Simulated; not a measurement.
# Sn2P2O5H2, LDA with spin-orbit coupling: a self-consistent calculation at fixed positions

Program: an electronic-structure code (development build), plane waves with its own PAW datasets. The cell is a crystal's, with a point defect. It was generated, and needn't be a real material.

## Input

Lengths are in Å, energies in eV and positions fractional. Keys for the starting density, mixing and convergence are left out.

```yaml
crystal:
  lattice:
    - [4.753201, -0.027573, 4.063808]
    - [3.603892, -6.573225, 0.039556]
    - [2.449289, 0.02454, -4.063311]
  atoms:
    - { symbol: Sn, position: [0.745202, 0.2812, 0.810221] }
    - { symbol: Sn, position: [0.025431, 0.730792, 0.588571] }
    - { symbol: P, position: [0.365057, 0.280673, 0.241314] }
    - { symbol: P, position: [0.638718, 0.727769, 0.025805] }
    - { symbol: O, position: [0.74613, 0.83722, 0.842448] }
    - { symbol: O, position: [0.164269, 0.431621, 0.979663] }
    - { symbol: O, position: [0.588785, 0.554641, 0.89421] }
    - { symbol: O, position: [0.416589, 0.380993, 0.479563] }
    - { symbol: O, position: [0.797287, 0.599936, 0.384426] }
    - { symbol: H, position: [0.259838, 0.138981, 0.377664] }
    - { symbol: H, position: [0.399772, 0.851914, 0.023955] }
kpoints:
  mp_grid: { grid: [3, 3, 4], shift: [0.0, 0.5, 0.5] }
magnetization:
  noncollinear: true
  spin_orbit: true
scf:
  occupations: { method: gaussian, width: 0.0358 }
hamiltonian:
  pseudopotentials: { kind: paw_fr }
  xc: lda
basis:
  ecutwfc: 420
```

## Result

- Free energy: -16022.2363 eV per cell, -1456.5669 eV per atom (its zero depends on the PAW datasets)
- Energy extrapolated to zero smearing: -16022.2363 eV per cell
- Valence electrons: 70
- k-points at the start of the run: 18
- Spin: spinor wavefunctions, with every site's spin moment under 0.01 μB

Electrons near each atom are the smooth valence density's integral over a sphere (radii in Å: Sn 1.40, P 1.39, O 0.95, H 0.66). The spheres may overlap, only waves up to 11 Å⁻¹ are summed, and the values aren't ionic charges.

| Atom | Electrons |
|---|---|
| Sn 1 | 12.14 |
| Sn 2 | 11.99 |
| P 3 | 7.42 |
| P 4 | 7.85 |
| O 5 | 5.90 |
| O 6 | 5.90 |
| O 7 | 5.74 |
| O 8 | 5.83 |
| O 9 | 5.70 |
| H 10 | 0.68 |
| H 11 | 0.72 |

Long-wave Fourier components of the smooth valence density, as its integral over the cell times exp(-iG·r), in electrons:

| h k l | d, Å | Re | Im |
|---|---|---|---|
| 0 1 0 | 6.571 | -20.3 | 3.84 |
| 1 1 0 | 5.599 | -2.20 | 12.0 |
| 1 0 0 | 5.569 | 0.34 | 14.5 |
| 0 0 1 | 4.421 | 1.31 | 15.2 |
| 0 1 1 | 4.397 | -1.91 | -6.40 |
| 1 0 -1 | 4.063 | 4.74 | 2.25 |
| 1 2 0 | 3.584 | -2.67 | -12.5 |
| 1 -1 0 | 3.560 | 6.75 | -10.2 |
| 1 1 -1 | 3.475 | 3.11 | -21.9 |
| 1 1 1 | 3.465 | -4.04 | -0.65 |
| 1 -1 -1 | 3.437 | -0.51 | 25.1 |
| 0 2 0 | 3.286 | -14.1 | 6.21 |
| 0 1 -1 | 3.212 | 1.17 | -4.94 |
| 0 2 1 | 3.184 | -0.74 | -4.05 |

This state isn't known to be the ground state.
